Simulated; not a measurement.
# Dy2F2Cl2, a composed functional: a self-consistent calculation at fixed positions

Program: an electronic-structure code (development build), plane waves with its own PAW datasets. The cell is a known structure type with other elements put in, at an estimated volume. It was generated, and needn't be a real material.

## Input

Lengths are in Å, energies in eV and positions fractional. Keys for the starting density, mixing and convergence are left out.

```yaml
crystal:
  lattice:
    - [4.075695, 0.0, 0.0]
    - [0.0, 4.075695, 0.0]
    - [0.0, 0.0, 6.873235]
  atoms:
    - { symbol: Dy, position: [0.25, 0.25, 0.2015] }
    - { symbol: Dy, position: [0.75, 0.75, 0.7985] }
    - { symbol: F, position: [0.75, 0.25, 0.0] }
    - { symbol: F, position: [0.25, 0.75, 0.0] }
    - { symbol: Cl, position: [0.25, 0.25, 0.6429] }
    - { symbol: Cl, position: [0.75, 0.75, 0.3571] }
kpoints:
  mp_grid: { grid: [5, 5, 3], shift: [0.5, 0.5, 0.5] }
magnetization:
  spin_polarized: false
scf:
  occupations: { method: fermi_dirac, width: 0.0473 }
  lower_state_search: standard
hamiltonian:
  pseudopotentials: { kind: paw }
  xc: { exchange: r2scan, correlation: pbe }
basis:
  ecutwfc: 500
```

## Result

- Free energy: -25024.1133 eV per cell, -4170.6856 eV per atom (its zero depends on the PAW datasets)
- Energy extrapolated to zero smearing: -25023.9631 eV per cell
- Valence electrons: 68
- k-points at the start of the run: 38 (the crystal's symmetry wasn't imposed)
- Spin: not polarised

Electrons near each atom are the smooth valence density's integral over a sphere (radii in Å: Dy 1.40, F 0.96, Cl 1.28). The spheres may overlap, only waves up to 11 Å⁻¹ are summed, and the values aren't ionic charges.

| Atom | Electrons |
|---|---|
| Dy 1 | 17.83 |
| Dy 2 | 17.83 |
| F 3 | 6.77 |
| F 4 | 6.77 |
| Cl 5 | 6.29 |
| Cl 6 | 6.29 |

Long-wave Fourier components of the smooth valence density, as its integral over the cell times exp(-iG·r), in electrons:

| h k l | d, Å | Re | Im |
|---|---|---|---|
| 0 0 1 | 6.873 | 16.4 | 0.00 |
| 0 1 1 | 3.506 | -20.1 | 0.00 |
| 0 1 -1 | 3.506 | 20.1 | 0.00 |
| 1 0 1 | 3.506 | -20.1 | 0.00 |
| 1 0 -1 | 3.506 | 20.1 | 0.00 |
| 0 0 2 | 3.437 | -13.0 | 0.00 |
| 1 1 0 | 2.882 | -20.7 | 0.00 |
| 1 -1 0 | 2.882 | 20.7 | 0.00 |
| 1 1 1 | 2.658 | 6.89 | 0.00 |
| 1 1 -1 | 2.658 | 6.90 | 0.00 |
| 1 -1 1 | 2.658 | -6.89 | 0.00 |
| 1 -1 -1 | 2.658 | -6.90 | 0.00 |
| 0 1 2 | 2.627 | -18.8 | 0.00 |
| 0 1 -2 | 2.627 | 18.8 | 0.00 |

This state isn't known to be the ground state.
